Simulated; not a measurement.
# As2K2Mn2, PBE: a self-consistent calculation at fixed positions

Program: an electronic-structure code (development build), plane waves with its own PAW datasets. The cell is a crystal's, with a point defect. It was generated, and needn't be a real material.

## Input

Lengths are in Å, energies in eV and positions fractional. Keys for the starting density, mixing and convergence are left out.

```yaml
crystal:
  lattice:
    - [4.354373, 0.04797, -0.088837]
    - [0.04797, 4.731831, 0.000227]
    - [-0.155854, 0.000399, 7.775305]
  atoms:
    - { symbol: As, position: [0.994848, 0.502561, 0.655961] }
    - { symbol: K, position: [0.487089, 0.00641, 0.359945] }
    - { symbol: K, position: [0.007465, 0.506037, 0.206041] }
    - { symbol: As, position: [0.510553, 0.998469, 0.807639] }
    - { symbol: Mn, position: [0.003713, 0.002613, 0.990451] }
    - { symbol: Mn, position: [0.496896, 0.50203, 0.99557] }
kpoints:
  mp_grid: { grid: [4, 4, 3], shift: [0.5, 0.0, 0.5] }
magnetization:
  spin_polarized: false
scf:
  occupations: { method: fermi_dirac }
  lower_state_search: "off"
hamiltonian:
  pseudopotentials: { kind: paw }
  xc: pbe
basis:
  ecutwfc: 420
```

## Result

- Free energy: -20577.5768 eV per cell, -3429.5961 eV per atom (its zero depends on the PAW datasets)
- Energy extrapolated to zero smearing: -20577.2903 eV per cell
- Valence electrons: 78
- k-points at the start of the run: 24
- Spin: not polarised

Electrons near each atom are the smooth valence density's integral over a sphere (radii in Å: As 1.40, K 1.40, Mn 1.40). The spheres may overlap, only waves up to 11 Å⁻¹ are summed, and the values aren't ionic charges.

| Atom | Electrons |
|---|---|
| As 1 | 13.56 |
| K 2 | 7.85 |
| K 3 | 8.05 |
| As 4 | 13.82 |
| Mn 5 | 14.10 |
| Mn 6 | 14.02 |

Long-wave Fourier components of the smooth valence density, as its integral over the cell times exp(-iG·r), in electrons:

| h k l | d, Å | Re | Im |
|---|---|---|---|
| 0 0 1 | 7.771 | 22.5 | 12.1 |
| 0 1 0 | 4.731 | 0.01 | 0.26 |
| 1 0 0 | 4.351 | 0.02 | -0.16 |
| 0 1 1 | 4.042 | 4.85 | 2.93 |
| 0 1 -1 | 4.040 | 5.29 | -2.70 |
| 0 0 2 | 3.885 | 4.28 | 1.56 |
| 1 0 -1 | 3.864 | -3.37 | 1.75 |
| 1 0 1 | 3.733 | -6.60 | -2.12 |
| 1 1 0 | 3.237 | -9.99 | 0.32 |
| 1 -1 0 | 3.169 | -9.78 | -0.01 |
| 1 1 -1 | 3.020 | 24.8 | 8.25 |
| 0 1 2 | 3.004 | -0.05 | 23.7 |
| 0 1 -2 | 3.001 | -0.84 | -24.3 |
| 1 -1 -1 | 2.966 | 25.1 | 9.17 |

This state isn't known to be the ground state.
